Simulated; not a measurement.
# O8Ga2P2, PBE: a self-consistent calculation at fixed positions

Program: an electronic-structure code (development build), plane waves with its own PAW datasets. The cell is strained, with displaced atoms. It was generated, and needn't be a real material.

## Input

Lengths are in Å, energies in eV and positions fractional. Keys for the starting density, mixing and convergence are left out.

```yaml
crystal:
  lattice:
    - [3.507075, 3.499061, 0.000435]
    - [3.528589, -3.520654, -0.018805]
    - [0.01808, -0.019005, -6.96822]
  atoms:
    - { symbol: O, position: [0.236164, 0.196501, 0.801703] }
    - { symbol: O, position: [0.772175, 0.816646, 0.296941] }
    - { symbol: O, position: [0.194462, 0.215291, 0.184956] }
    - { symbol: O, position: [0.805558, 0.804339, 0.681744] }
    - { symbol: O, position: [0.630453, 0.254418, 0.022627] }
    - { symbol: O, position: [0.407211, 0.744204, 0.527654] }
    - { symbol: O, position: [0.287061, 0.646754, 0.966824] }
    - { symbol: O, position: [0.728466, 0.414357, 0.465832] }
    - { symbol: Ga, position: [0.181649, 0.806633, 0.77305] }
    - { symbol: Ga, position: [0.790321, 0.192589, 0.243105] }
    - { symbol: P, position: [0.308634, 0.30457, 0.986358] }
    - { symbol: P, position: [0.680768, 0.720823, 0.497883] }
kpoints:
  mp_grid: { grid: [4, 4, 3], shift: [0.0, 0.0, 0.0] }
magnetization:
  spin_polarized: false
scf:
  occupations: { method: fermi_dirac }
  lower_state_search: "off"
hamiltonian:
  pseudopotentials: { kind: paw }
  xc: pbe
basis:
  ecutwfc: 420
```

## Result

- Free energy: -13618.9283 eV per cell, -1134.9107 eV per atom (its zero depends on the PAW datasets)
- Energy extrapolated to zero smearing: -13618.9283 eV per cell
- Valence electrons: 84
- k-points at the start of the run: 26
- Spin: not polarised

Electrons near each atom are the smooth valence density's integral over a sphere (radii in Å: O 0.95, Ga 1.40, P 1.39). The spheres may overlap, only waves up to 11 Å⁻¹ are summed, and the values aren't ionic charges.

| Atom | Electrons |
|---|---|
| O 1 | 5.98 |
| O 2 | 5.88 |
| O 3 | 5.82 |
| O 4 | 5.94 |
| O 5 | 5.88 |
| O 6 | 6.08 |
| O 7 | 5.88 |
| O 8 | 5.88 |
| Ga 9 | 13.03 |
| Ga 10 | 12.84 |
| P 11 | 8.98 |
| P 12 | 10.89 |

Long-wave Fourier components of the smooth valence density, as the integral over the cell of the density times exp(-iG·r), in electrons:

| h k l | d, Å | Re | Im |
|---|---|---|---|
| 0 0 1 | 6.968 | 2.15 | 0.13 |
| 0 1 0 | 4.984 | 4.61 | 1.38 |
| 1 0 0 | 4.954 | -0.61 | 1.75 |
| 0 1 1 | 4.069 | -20.2 | -14.1 |
| 0 1 -1 | 4.040 | 22.8 | -14.6 |
| 1 0 -1 | 4.038 | -22.0 | -16.8 |
| 1 0 1 | 4.037 | 24.1 | -14.9 |
| 1 1 0 | 3.518 | 13.5 | 0.29 |
| 1 -1 0 | 3.510 | -2.66 | -0.02 |
| 0 0 2 | 3.484 | -11.0 | 1.66 |
| 1 1 1 | 3.147 | 2.95 | 10.9 |
| 1 -1 -1 | 3.142 | -14.9 | -2.15 |
| 1 1 -1 | 3.134 | 4.24 | 10.6 |
| 1 -1 1 | 3.128 | 8.46 | -0.10 |

This state isn't known to be the ground state.
